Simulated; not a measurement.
# AlTiCu2, PBE: a self-consistent calculation at fixed positions

Program: an electronic-structure code (development build), plane waves with its own PAW datasets. The cell is strained, with displaced atoms. It was generated, and needn't be a real material.

## Input

Lengths are in Å, energies in eV and positions fractional. Keys for the starting density, mixing and convergence are left out.

```yaml
crystal:
  lattice:
    - [0.006349, 3.019001, 3.041579]
    - [3.038888, 0.00645, 3.041478]
    - [3.062519, 3.042531, -0.017181]
  atoms:
    - { symbol: Al, position: [0.993747, 0.024908, 0.022542] }
    - { symbol: Ti, position: [0.529422, 0.460323, 0.508409] }
    - { symbol: Cu, position: [0.254398, 0.246035, 0.266076] }
    - { symbol: Cu, position: [0.772619, 0.792631, 0.720783] }
kpoints:
  mp_grid: { grid: [5, 5, 5], shift: [0.5, 0.5, 0.5] }
magnetization:
  spin_polarized: false
scf:
  occupations: { method: fermi_dirac }
  lower_state_search: "off"
hamiltonian:
  pseudopotentials: { kind: paw }
  xc: pbe
basis:
  ecutwfc: 420
```

## Result

- Free energy: -16288.4630 eV per cell, -4072.1157 eV per atom (its zero depends on the PAW datasets)
- Energy extrapolated to zero smearing: -16288.4368 eV per cell
- Valence electrons: 53
- k-points at the start of the run: 63
- Spin: not polarised

Electrons near each atom are the smooth valence density's integral over a sphere (radii in Å: Al 1.40, Ti 1.40, Cu 1.40). The spheres may overlap, only waves up to 11 Å⁻¹ are summed, and the values aren't ionic charges.

| Atom | Electrons |
|---|---|
| Al 1 | 2.32 |
| Ti 2 | 11.01 |
| Cu 3 | 18.74 |
| Cu 4 | 18.78 |

Long-wave Fourier components of the smooth valence density, as the integral over the cell of the density times exp(-iG·r), in electrons:

| h k l | d, Å | Re | Im |
|---|---|---|---|
| 0 0 1 | 3.537 | -11.7 | 0.11 |
| 1 1 1 | 3.510 | -9.17 | -0.04 |
| 1 0 0 | 3.501 | -5.34 | 1.40 |
| 0 1 0 | 3.501 | -2.50 | -2.75 |
| 1 1 0 | 3.050 | -20.2 | 6.34 |
| 0 1 1 | 3.047 | -21.5 | 3.65 |
| 1 0 1 | 3.027 | -21.5 | -0.54 |
| 1 0 -1 | 2.162 | 28.5 | -3.66 |
| 1 1 2 | 2.158 | 28.9 | -3.14 |
| 0 1 -1 | 2.155 | 27.6 | -2.17 |
| 1 2 1 | 2.150 | 27.4 | -5.25 |
| 2 1 1 | 2.143 | 28.0 | -6.74 |
| 1 -1 0 | 2.137 | 28.3 | -1.30 |
| 0 1 2 | 1.845 | -1.56 | -0.67 |

This state isn't known to be the ground state.
